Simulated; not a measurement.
# NS2Cl6Sb, a composed functional: a self-consistent calculation at fixed positions

Program: an electronic-structure code (development build), plane waves with its own PAW datasets. The cell matches entry 4344270 of the Crystallography Open Database, at 1.009 times its volume per atom.

## Input

Lengths are in Å, energies in eV and positions fractional. Keys for the starting density, mixing and convergence are left out.

```yaml
crystal:
  lattice:
    - [0.0, 0.0, 7.091441]
    - [4.6636, -4.000094, 3.54572]
    - [4.6636, 4.000094, -3.54572]
  atoms:
    - { symbol: "N", position: [0.0, 0.5, 0.5] }
    - { symbol: S, position: [0.1834, 0.3166, 0.6834] }
    - { symbol: S, position: [0.8166, 0.6834, 0.3166] }
    - { symbol: Cl, position: [0.2947, 0.7053, 0.2947] }
    - { symbol: Cl, position: [0.7053, 0.2947, 0.7053] }
    - { symbol: Sb, position: [0.0, 0.0, 0.0] }
    - { symbol: Cl, position: [0.2389, 0.1778, 0.1778] }
    - { symbol: Cl, position: [0.2389, 0.8222, 0.8222] }
    - { symbol: Cl, position: [0.7611, 0.1778, 0.1778] }
    - { symbol: Cl, position: [0.7611, 0.8222, 0.8222] }
kpoints:
  mp_grid: { grid: [2, 2, 2], shift: [0, 0, 0] }
magnetization:
  spin_polarized: false
scf:
  occupations: { method: fermi_dirac }
hamiltonian:
  pseudopotentials: { kind: paw }
  xc:
    exchange: pbe
    correlation: pbe
    exx: { coeff: 0.275, omega: 0.164 }
basis:
  ecutwfc: 420
```

## Result

The hybrid ran on the mesh above. Its free energy and density were then corrected to a 4×3×3 mesh, by adding the change that a PBE run showed between the two meshes.

- Free energy: -15162.2809 eV per cell, -1516.2281 eV per atom (its zero depends on the PAW datasets)
- Valence electrons: 74
- k-points at the start of the run: 5
- Spin: not polarised

Electrons near each atom are the smooth valence density's integral over a sphere (radii in Å: N 1.02, S 1.32, Cl 1.28, Sb 1.40). The spheres may overlap, only waves up to 11 Å⁻¹ are summed, and the values aren't ionic charges.

| Atom | Electrons |
|---|---|
| N 1 | 5.51 |
| S 2 | 5.92 |
| S 3 | 5.92 |
| Cl 4 | 6.24 |
| Cl 5 | 6.24 |
| Sb 6 | 13.24 |
| Cl 7 | 6.24 |
| Cl 8 | 6.24 |
| Cl 9 | 6.24 |
| Cl 10 | 6.24 |

Long-wave Fourier components of the smooth valence density, as its integral over the cell times exp(-iG·r), in electrons:

| h k l | d, Å | Re | Im |
|---|---|---|---|
| 0 0 1 | 6.072 | 11.4 | 0.00 |
| 0 1 0 | 6.072 | 11.4 | 0.00 |
| 1 0 -1 | 5.645 | 11.2 | 0.00 |
| 1 1 0 | 5.645 | 11.2 | 0.00 |
| 1 0 0 | 5.307 | 18.4 | 0.00 |
| 1 1 -1 | 5.307 | 18.4 | 0.00 |
| 0 1 1 | 4.664 | 20.9 | 0.00 |
| 0 1 -1 | 4.000 | 20.4 | 0.00 |
| 2 1 -1 | 3.546 | 11.0 | 0.00 |
| 1 0 -2 | 3.503 | 12.7 | 0.00 |
| 1 1 1 | 3.503 | 12.7 | 0.00 |
| 1 2 0 | 3.503 | 12.7 | 0.00 |
| 1 -1 -1 | 3.503 | 12.7 | 0.00 |
| 1 1 -2 | 3.264 | 3.17 | 0.00 |

This state isn't known to be the ground state.
